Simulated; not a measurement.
# Pt4S6Na2, PBE with spin-orbit coupling: a self-consistent calculation at fixed positions

Program: an electronic-structure code (development build), plane waves with its own PAW datasets. The cell is a known structure type with other elements put in, then strained and with its atoms displaced. It was generated, and needn't be a real material.

## Input

Lengths are in Å, energies in eV and positions fractional. Keys for the starting density, mixing and convergence are left out.

```yaml
crystal:
  lattice:
    - [6.700233, -0.064698, -0.16273]
    - [-3.406147, 5.549461, -0.094414]
    - [-3.516899, 1.686653, 6.216869]
  atoms:
    - { symbol: Pt, position: [0.023944, 0.513225, 0.498951] }
    - { symbol: Pt, position: [0.51943, 0.004867, 0.509138] }
    - { symbol: Pt, position: [0.99814, 0.017173, 0.481419] }
    - { symbol: S, position: [0.72513, 0.26024, 0.683487] }
    - { symbol: S, position: [0.724353, 0.776084, 0.700826] }
    - { symbol: S, position: [0.22937, 0.279293, 0.6803] }
    - { symbol: S, position: [0.287157, 0.755771, 0.314644] }
    - { symbol: S, position: [0.75832, 0.725454, 0.318549] }
    - { symbol: S, position: [0.27492, 0.236468, 0.329226] }
    - { symbol: Na, position: [0.719114, 0.311628, 0.111394] }
    - { symbol: Na, position: [0.325186, 0.704741, 0.920767] }
    - { symbol: Pt, position: [0.526474, 0.520511, 0.49775] }
kpoints:
  mp_grid: { grid: [4, 4, 3], shift: [0.5, 0.0, 0.5] }
magnetization:
  noncollinear: true
  spin_orbit: true
scf:
  occupations: { method: fermi_dirac }
hamiltonian:
  pseudopotentials: { kind: paw_fr }
  xc: pbe
basis:
  ecutwfc: 420
```

## Result

- Free energy: -58615.5038 eV per cell, -4884.6253 eV per atom (its zero depends on the PAW datasets)
- Energy extrapolated to zero smearing: -58615.5028 eV per cell
- Valence electrons: 126
- k-points at the start of the run: 24
- Spin: spinor wavefunctions, with every site's spin moment under 0.01 μB

Electrons near each atom are the smooth valence density's integral over a sphere (radii in Å: Pt 1.40, S 1.32, Na 1.40). The spheres may overlap, only waves up to 11 Å⁻¹ are summed, and the values aren't ionic charges.

| Atom | Electrons |
|---|---|
| Pt 1 | 17.47 |
| Pt 2 | 18.16 |
| Pt 3 | 17.77 |
| S 4 | 6.18 |
| S 5 | 6.01 |
| S 6 | 6.01 |
| S 7 | 6.10 |
| S 8 | 6.25 |
| S 9 | 6.12 |
| Na 10 | 8.21 |
| Na 11 | 8.18 |
| Pt 12 | 18.25 |

Long-wave Fourier components of the smooth valence density, as its integral over the cell times exp(-iG·r), in electrons:

| h k l | d, Å | Re | Im |
|---|---|---|---|
| 0 0 1 | 6.179 | -61.6 | -2.29 |
| 1 -1 -1 | 5.531 | -5.44 | -1.21 |
| 0 1 0 | 5.372 | -5.55 | 1.34 |
| 1 0 0 | 5.310 | -7.14 | 3.06 |
| 1 0 -1 | 5.000 | -3.64 | 0.89 |
| 1 -1 0 | 4.881 | -3.81 | 5.34 |
| 0 1 1 | 4.611 | -4.33 | 0.91 |
| 0 1 -1 | 3.661 | -2.08 | 0.51 |
| 1 -1 -2 | 3.632 | -1.69 | -2.67 |
| 1 0 1 | 3.464 | -1.61 | -3.81 |
| 2 -1 -1 | 3.347 | 7.05 | -4.82 |
| 1 -2 -1 | 3.250 | 7.88 | -0.66 |
| 1 0 -2 | 3.213 | -16.2 | -3.43 |
| 1 1 0 | 3.190 | 7.37 | -3.10 |

This state isn't known to be the ground state.
